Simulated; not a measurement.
# S4Ga2Cd, a composed functional: a self-consistent calculation at fixed positions

Program: an electronic-structure code (development build), plane waves with its own PAW datasets. The cell is a known structure type with other elements put in, then strained and with its atoms displaced. It was generated, and needn't be a real material.

## Input

Lengths are in Å, energies in eV and positions fractional. Keys for the starting density, mixing and convergence are left out.

```yaml
crystal:
  lattice:
    - [-0.115483, 5.551554, -0.121739]
    - [5.641854, -0.115483, 0.098088]
    - [2.671554, 2.831762, -5.357481]
  atoms:
    - { symbol: S, position: [0.390065, 0.367268, 0.731628] }
    - { symbol: S, position: [0.631629, 0.130455, 0.244792] }
    - { symbol: S, position: [0.874666, 0.863781, 0.744805] }
    - { symbol: S, position: [0.122294, 0.616754, 0.265083] }
    - { symbol: Ga, position: [0.746674, 0.258508, 0.500289] }
    - { symbol: Ga, position: [0.506254, 0.506195, 0.997215] }
    - { symbol: Cd, position: [0.002026, 0.021357, 0.990621] }
kpoints:
  mp_grid: { grid: [4, 4, 4], shift: [0.0, 0.0, 0.0] }
magnetization:
  spin_polarized: false
scf:
  occupations: { method: gaussian, width: 0.1422 }
  lower_state_search: "off"
hamiltonian:
  pseudopotentials: { kind: paw }
  xc: { exchange: r2scan, correlation: pbe }
basis:
  ecutwfc: 500
```

## Result

- Free energy: -19475.8862 eV per cell, -2782.2695 eV per atom (its zero depends on the PAW datasets)
- Energy extrapolated to zero smearing: -19475.8862 eV per cell
- Valence electrons: 70
- k-points at the start of the run: 36
- Spin: not polarised

Electrons near each atom are the smooth valence density's integral over a sphere (radii in Å: S 1.32, Ga 1.40, Cd 1.40). The spheres may overlap, only waves up to 11 Å⁻¹ are summed, and the values aren't ionic charges.

| Atom | Electrons |
|---|---|
| S 1 | 5.52 |
| S 2 | 5.43 |
| S 3 | 5.38 |
| S 4 | 5.34 |
| Ga 5 | 12.14 |
| Ga 6 | 11.95 |
| Cd 7 | 18.99 |

Long-wave Fourier components of the smooth valence density, as the integral over the cell of the density times exp(-iG·r), in electrons:

| h k l | d, Å | Re | Im |
|---|---|---|---|
| 0 0 1 | 5.340 | 16.2 | 1.21 |
| 0 1 0 | 5.054 | 4.90 | -13.0 |
| 1 0 1 | 5.008 | 5.92 | -9.69 |
| 0 1 1 | 4.918 | 6.77 | 9.92 |
| 1 0 0 | 4.838 | 5.58 | 11.5 |
| 1 -1 0 | 4.034 | 15.4 | 0.49 |
| 1 1 1 | 3.875 | 15.2 | -2.54 |
| 1 -1 1 | 3.307 | 33.4 | 15.8 |
| 1 1 2 | 3.146 | 32.9 | -12.5 |
| 1 -1 -1 | 3.138 | 31.2 | -9.95 |
| 1 1 0 | 3.127 | 31.9 | 8.30 |
| 0 1 -1 | 3.056 | 5.47 | 6.62 |
| 1 0 2 | 3.055 | 4.63 | 10.9 |
| 0 1 2 | 2.966 | 3.29 | -8.99 |

This state isn't known to be the ground state.
